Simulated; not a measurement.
# Ca6N4Ge4, r2SCAN: a self-consistent calculation at fixed positions

Program: an electronic-structure code (development build), plane waves with its own PAW datasets. The cell is a known structure type with other elements put in, then strained and with its atoms displaced. It was generated, and needn't be a real material.

## Input

Lengths are in Å, energies in eV and positions fractional. Keys for the starting density, mixing and convergence are left out.

```yaml
crystal:
  lattice:
    - [8.833059, -0.041936, 0.009797]
    - [-0.017641, 3.78305, -0.012824]
    - [-3.708842, -0.011786, 8.599529]
  atoms:
    - { symbol: Ca, position: [0.024292, 0.30154, 0.152304] }
    - { symbol: Ca, position: [0.960453, 0.743187, 0.836998] }
    - { symbol: "N", position: [0.088715, 0.253801, 0.698543] }
    - { symbol: "N", position: [0.948428, 0.719947, 0.318454] }
    - { symbol: "N", position: [0.15959, 0.25693, 0.998603] }
    - { symbol: "N", position: [0.83351, 0.748705, 0.025606] }
    - { symbol: Ge, position: [0.241317, 0.228502, 0.853236] }
    - { symbol: Ge, position: [0.75106, 0.746582, 0.154] }
    - { symbol: Ge, position: [0.40906, 0.235756, 0.439762] }
    - { symbol: Ge, position: [0.585924, 0.775945, 0.551145] }
    - { symbol: Ca, position: [0.592649, 0.23245, 0.848371] }
    - { symbol: Ca, position: [0.380815, 0.752096, 0.143909] }
    - { symbol: Ca, position: [0.808222, 0.288897, 0.418126] }
    - { symbol: Ca, position: [0.192927, 0.757769, 0.553656] }
kpoints:
  mp_grid: { grid: [3, 5, 2], shift: [0.0, 0.5, 0.5] }
magnetization:
  spin_polarized: false
scf:
  occupations: { method: fermi_dirac, width: 0.1187 }
  lower_state_search: "off"
hamiltonian:
  pseudopotentials: { kind: paw }
  xc: r2scan
basis:
  ecutwfc: 500
```

## Result

- Free energy: -29689.0411 eV per cell, -2120.6458 eV per atom (its zero depends on the PAW datasets)
- Energy extrapolated to zero smearing: -29688.9738 eV per cell
- Valence electrons: 136
- k-points at the start of the run: 15
- Spin: not polarised

Electrons near each atom are the smooth valence density's integral over a sphere (radii in Å: Ca 1.40, N 1.02, Ge 1.40). The spheres may overlap, only waves up to 11 Å⁻¹ are summed, and the values aren't ionic charges.

| Atom | Electrons |
|---|---|
| Ca 1 | 8.63 |
| Ca 2 | 8.44 |
| N 3 | 5.16 |
| N 4 | 4.88 |
| N 5 | 4.96 |
| N 6 | 5.08 |
| Ge 7 | 14.69 |
| Ge 8 | 14.30 |
| Ge 9 | 13.09 |
| Ge 10 | 13.07 |
| Ca 11 | 8.34 |
| Ca 12 | 8.37 |
| Ca 13 | 8.42 |
| Ca 14 | 8.43 |

Long-wave Fourier components of the smooth valence density, as its integral over the cell times exp(-iG·r), in electrons:

| h k l | d, Å | Re | Im |
|---|---|---|---|
| 0 0 1 | 8.604 | 0.94 | -2.54 |
| 1 0 0 | 8.114 | 2.02 | -1.62 |
| 1 0 -1 | 7.585 | 2.63 | 0.95 |
| 1 0 1 | 4.999 | 32.4 | -0.81 |
| 1 0 -2 | 4.633 | -23.0 | -2.05 |
| 2 0 -1 | 4.401 | -35.1 | -1.20 |
| 0 0 2 | 4.302 | 12.3 | 1.75 |
| 2 0 0 | 4.057 | -5.13 | -0.37 |
| 2 0 -2 | 3.793 | 8.37 | -2.52 |
| 0 1 0 | 3.783 | 0.03 | 0.44 |
| 0 1 -1 | 3.472 | -13.5 | -6.28 |
| 0 1 1 | 3.454 | 10.6 | 3.44 |
| 1 -1 0 | 3.444 | 18.8 | -2.85 |
| 1 1 0 | 3.414 | -31.5 | -2.08 |

This state isn't known to be the ground state.
